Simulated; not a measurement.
# S2GdY, r2SCAN +U: a self-consistent calculation at fixed positions

Program: an electronic-structure code (development build), plane waves with its own PAW datasets. The cell is a known structure type with other elements put in, then strained and with its atoms displaced. It was generated, and needn't be a real material.

## Input

Lengths are in Å, energies in eV and positions fractional. Keys for the starting density, mixing and convergence are left out.

```yaml
crystal:
  lattice:
    - [1.822048, 3.495965, 0.035339]
    - [-1.903913, 3.54323, -0.092701]
    - [0.256868, -2.405779, 6.899192]
  atoms:
    - { symbol: S, position: [0.238352, 0.208588, 0.710501] }
    - { symbol: S, position: [0.759908, 0.730403, 0.297715] }
    - { symbol: Gd, position: [0.550398, 0.472113, 0.515548] }
    - { symbol: "Y", position: [0.940992, 0.057436, 0.996216] }
kpoints:
  mp_grid: { grid: [6, 6, 3], shift: [0.0, 0.5, 0.0] }
magnetization:
  spin_polarized: true
scf:
  occupations: { method: fermi_dirac }
hamiltonian:
  pseudopotentials: { kind: paw }
  xc: r2scan
  hubbard:
    projectors: all-electron-ortho-atomic
    sites: [{ species: Gd, l: f, u_eff: 4.6 }]
basis:
  ecutwfc: 500
```

## Result

- Free energy: -15025.0566 eV per cell, -3756.2641 eV per atom (its zero depends on the PAW datasets)
- Energy extrapolated to zero smearing: -15025.0296 eV per cell
- Valence electrons: 41
- k-points at the start of the run: 54
- Spin: collinear
- Total spin moment of the cell: about 7.1 μB

Electrons near each atom are the smooth valence density's integral over a sphere (radii in Å: S 1.32, Gd 1.40, Y 1.40). The spheres may overlap, only waves up to 11 Å⁻¹ are summed, and the values aren't ionic charges. The spin moments are the program's own, from other spheres that don't overlap.

| Atom | Electrons | Spin moment, μB |
|---|---|---|
| S 1 | 5.60 | -0.03 |
| S 2 | 5.51 | -0.03 |
| Gd 3 | 15.93 | 6.99 |
| Y 4 | 8.80 | -0.04 |

Eigenvalues of the Hubbard occupation matrices (spin up; spin down):

- Gd 3 4f: 1.00 1.00 1.00 1.00 1.00 1.00 1.00; 0.00 0.00 0.01 0.01 0.01 0.01 0.01

Long-wave Fourier components of the smooth valence density, as its integral over the cell times exp(-iG·r), in electrons:

| h k l | d, Å | Re | Im |
|---|---|---|---|
| 0 0 1 | 6.867 | -9.33 | 1.85 |
| 1 1 -1 | 3.477 | -4.71 | 0.59 |
| 0 0 2 | 3.434 | 11.8 | -1.63 |
| 1 1 0 | 3.314 | 10.9 | -2.83 |
| 0 1 0 | 3.244 | -5.27 | -3.83 |
| 1 0 0 | 3.243 | -4.89 | 5.56 |
| 0 1 -1 | 3.224 | 10.1 | -0.42 |
| 1 0 -1 | 3.060 | 9.88 | -0.64 |
| 1 1 -2 | 2.926 | 19.9 | 1.50 |
| 1 0 1 | 2.819 | 17.9 | -2.19 |
| 0 1 1 | 2.709 | 17.8 | -0.07 |
| 0 1 -2 | 2.675 | -2.58 | -4.73 |
| 1 1 1 | 2.655 | -2.81 | 2.64 |
| 1 0 -2 | 2.493 | -3.05 | 2.51 |

This state isn't known to be the ground state.
